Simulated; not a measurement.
# Nd2Os4, r2SCAN: a self-consistent calculation at fixed positions

Program: an electronic-structure code (development build), plane waves with its own PAW datasets. The cell is a known structure type with other elements put in, at an estimated volume. It was generated, and needn't be a real material.

## Input

Lengths are in Å, energies in eV and positions fractional. Keys for the starting density, mixing and convergence are left out.

```yaml
crystal:
  lattice:
    - [0.0, 3.79741116, 3.79741116]
    - [3.79741116, 0.0, 3.79741116]
    - [3.79741116, 3.79741116, 0.0]
  atoms:
    - { symbol: Nd, position: [0.0, 0.0, 0.0] }
    - { symbol: Nd, position: [0.25, 0.25, 0.25] }
    - { symbol: Os, position: [0.625, 0.625, 0.625] }
    - { symbol: Os, position: [0.125, 0.625, 0.625] }
    - { symbol: Os, position: [0.625, 0.625, 0.125] }
    - { symbol: Os, position: [0.625, 0.125, 0.625] }
kpoints:
  mp_grid: { grid: [4, 4, 4], shift: [0.0, 0.0, 0.0] }
magnetization:
  spin_polarized: false
scf:
  occupations: { method: methfessel_paxton, width: 0.0164 }
hamiltonian:
  pseudopotentials: { kind: paw }
  xc: r2scan
basis:
  ecutwfc: 500
```

## Result

- Free energy: -60276.4991 eV per cell, -10046.0832 eV per atom (its zero depends on the PAW datasets)
- Energy extrapolated to zero smearing: -60276.4989 eV per cell
- Valence electrons: 92
- k-points at the start of the run: 36 (the crystal's symmetry wasn't imposed)
- Spin: not polarised

Electrons near each atom are the smooth valence density's integral over a sphere (radii in Å: Nd 1.40, Os 1.40). The spheres may overlap, only waves up to 11 Å⁻¹ are summed, and the values aren't ionic charges.

| Atom | Electrons |
|---|---|
| Nd 1 | 11.67 |
| Nd 2 | 11.67 |
| Os 3 | 15.00 |
| Os 4 | 15.00 |
| Os 5 | 15.00 |
| Os 6 | 15.00 |

Long-wave Fourier components of the smooth valence density, as the integral over the cell of the density times exp(-iG·r), in electrons:

| h k l | d, Å | Re | Im |
|---|---|---|---|
| 0 0 1 | 4.385 | -7.68 | 7.68 |
| 0 1 0 | 4.385 | -7.68 | 7.68 |
| 1 0 0 | 4.385 | -7.68 | 7.68 |
| 1 1 1 | 4.385 | -7.68 | -7.68 |
| 0 1 -1 | 2.685 | 11.0 | 0.00 |
| 1 0 -1 | 2.685 | 11.0 | 0.00 |
| 1 1 2 | 2.685 | 11.0 | 0.00 |
| 1 -1 0 | 2.685 | 11.0 | 0.00 |
| 1 2 1 | 2.685 | 11.0 | 0.00 |
| 2 1 1 | 2.685 | 11.0 | 0.00 |
| 0 1 2 | 2.290 | 13.3 | 13.3 |
| 0 2 1 | 2.290 | 13.3 | 13.3 |
| 1 0 2 | 2.290 | 13.3 | 13.3 |
| 1 1 -1 | 2.290 | 13.3 | -13.3 |

This state isn't known to be the ground state. Spin polarisation was switched off, and a magnetic state may lie much lower.
